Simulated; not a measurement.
# CaF6Pd, LDA +U with spin-orbit coupling: a self-consistent calculation at fixed positions

Program: an electronic-structure code (development build), plane waves with its own PAW datasets. The cell matches entry 1537399 of the Crystallography Open Database, at 0.982 times its volume per atom.

## Input

Lengths are in Å, energies in eV and positions fractional. Keys for the starting density, mixing and convergence are left out.

```yaml
crystal:
  lattice:
    - [2.579512, 4.467845, 0.0]
    - [-2.579512, 4.467845, 0.0]
    - [-2.579512, 1.489278, 4.834305]
  atoms:
    - { symbol: Ca, position: [0.5, 0.0, 0.5] }
    - { symbol: F, position: [0.249, 0.846, 0.79] }
    - { symbol: F, position: [0.905, 0.459, 0.79] }
    - { symbol: F, position: [0.636, 0.115, 0.79] }
    - { symbol: F, position: [0.751, 0.154, 0.21] }
    - { symbol: F, position: [0.095, 0.541, 0.21] }
    - { symbol: F, position: [0.364, 0.885, 0.21] }
    - { symbol: Pd, position: [0.0, 0.0, 0.0], spin: 1, spin_axis: [-0.45428, 0.26228, 0.85137] }
kpoints:
  mp_grid: { grid: [4, 5, 4], shift: [0.0, 0.5, 0.0] }
magnetization:
  noncollinear: true
  spin_orbit: true
scf:
  occupations: { method: fermi_dirac }
hamiltonian:
  pseudopotentials: { kind: paw_fr }
  xc: lda
  hubbard:
    projectors: all-electron-ortho-atomic
    sites: [{ species: Pd, l: d, u_eff: 1.6 }]
basis:
  ecutwfc: 420
```

## Result

- Free energy: -13382.4162 eV per cell, -1672.8020 eV per atom (its zero depends on the PAW datasets)
- Energy extrapolated to zero smearing: -13382.4162 eV per cell
- Valence electrons: 70
- k-points at the start of the run: 42
- Spin: spinor wavefunctions, with every site's spin moment under 0.01 μB

Electrons near each atom are the smooth valence density's integral over a sphere (radii in Å: Ca 1.40, F 0.96, Pd 1.40). The spheres may overlap, only waves up to 11 Å⁻¹ are summed, and the values aren't ionic charges.

| Atom | Electrons |
|---|---|
| Ca 1 | 8.70 |
| F 2 | 6.70 |
| F 3 | 6.70 |
| F 4 | 6.70 |
| F 5 | 6.70 |
| F 6 | 6.70 |
| F 7 | 6.70 |
| Pd 8 | 18.46 |

Eigenvalues of the Hubbard occupation matrices (spin and orbital together):

- Pd 8 4d: 0.48 0.48 0.48 0.48 0.98 0.98 0.98 0.98 0.98 0.98

Long-wave Fourier components of the smooth valence density, as its integral over the cell times exp(-iG·r), in electrons:

| h k l | d, Å | Re | Im |
|---|---|---|---|
| 0 0 1 | 4.834 | 16.7 | 0.00 |
| 1 1 0 | 4.270 | 8.96 | 0.00 |
| 0 1 1 | 4.270 | 8.96 | 0.00 |
| 1 0 0 | 4.270 | 8.96 | 0.00 |
| 0 1 0 | 3.804 | 23.9 | 0.00 |
| 1 0 -1 | 3.804 | 23.9 | 0.00 |
| 1 1 1 | 3.804 | 23.9 | 0.00 |
| 1 1 -1 | 2.815 | 13.2 | 0.00 |
| 0 1 2 | 2.815 | 13.2 | 0.00 |
| 1 0 1 | 2.815 | 13.2 | 0.00 |
| 1 -1 -1 | 2.579 | 0.70 | 0.00 |
| 1 2 1 | 2.579 | 0.70 | 0.00 |
| 2 1 0 | 2.579 | 0.70 | 0.00 |
| 0 1 -1 | 2.433 | 4.65 | 0.00 |

This state isn't known to be the ground state.
